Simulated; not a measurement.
# KAsF6, a composed functional: a self-consistent calculation at fixed positions

Program: an electronic-structure code (development build), plane waves with its own PAW datasets. The cell matches entry 2003120 of the Crystallography Open Database, at 0.970 times its volume per atom.

## Input

Lengths are in Å, energies in eV and positions fractional. Keys for the starting density, mixing and convergence are left out.

```yaml
crystal:
  lattice:
    - [3.63681512, 2.09971135, 2.4001297]
    - [-3.63681512, 2.09971135, 2.4001297]
    - [0.0, -4.19943259, 2.4001297]
  atoms:
    - { symbol: K, position: [0.5, 0.50001, 0.5] }
    - { symbol: As, position: [0.0, 0.0, 0.0] }
    - { symbol: F, position: [0.2673, 0.2254, 0.9216] }
    - { symbol: F, position: [0.9216, 0.2673, 0.2254] }
    - { symbol: F, position: [0.2254, 0.9216, 0.2673] }
    - { symbol: F, position: [0.7327, 0.7746, 0.0784] }
    - { symbol: F, position: [0.0784, 0.7327, 0.7746] }
    - { symbol: F, position: [0.7746, 0.0784, 0.7327] }
kpoints:
  mp_grid: { grid: [4, 4, 4], shift: [0.5, 0.5, 0.5] }
magnetization:
  spin_polarized: false
scf:
  occupations: { method: fermi_dirac, width: 0.064 }
  lower_state_search: "off"
hamiltonian:
  pseudopotentials: { kind: paw }
  xc: { exchange: { rpbe: 0.32, rpw86: 0.68 }, correlation: lyp }
basis:
  ecutwfc: 420
```

## Result

- Free energy: -11322.2097 eV per cell, -1415.2762 eV per atom (its zero depends on the PAW datasets)
- Energy extrapolated to zero smearing: -11322.2097 eV per cell
- Valence electrons: 66
- k-points at the start of the run: 12
- Spin: not polarised

Electrons near each atom are the smooth valence density's integral over a sphere (radii in Å: K 1.40, As 1.40, F 0.96). The spheres may overlap, only waves up to 11 Å⁻¹ are summed, and the values aren't ionic charges.

| Atom | Electrons |
|---|---|
| K 1 | 7.79 |
| As 2 | 18.38 |
| F 3 | 6.81 |
| F 4 | 6.81 |
| F 5 | 6.81 |
| F 6 | 6.81 |
| F 7 | 6.81 |
| F 8 | 6.81 |

Long-wave Fourier components of the smooth valence density, as its integral over the cell times exp(-iG·r), in electrons:

| h k l | d, Å | Re | Im |
|---|---|---|---|
| 0 0 1 | 4.741 | 17.0 | 0.00 |
| 0 1 0 | 4.741 | 17.0 | 0.00 |
| 1 0 0 | 4.741 | 17.0 | 0.00 |
| 0 1 -1 | 3.637 | 17.4 | 0.00 |
| 1 0 -1 | 3.637 | 17.4 | 0.00 |
| 1 -1 0 | 3.637 | 17.4 | 0.00 |
| 0 1 1 | 3.126 | 14.9 | 0.00 |
| 1 1 0 | 3.126 | 14.9 | 0.00 |
| 1 0 1 | 3.126 | 14.9 | 0.00 |
| 1 1 -1 | 2.886 | 13.1 | 0.00 |
| 1 -1 1 | 2.886 | 13.1 | 0.00 |
| 1 -1 -1 | 2.886 | 13.1 | 0.00 |
| 1 1 1 | 2.400 | -20.0 | 0.00 |
| 0 0 2 | 2.370 | -0.75 | 0.00 |

This state isn't known to be the ground state.
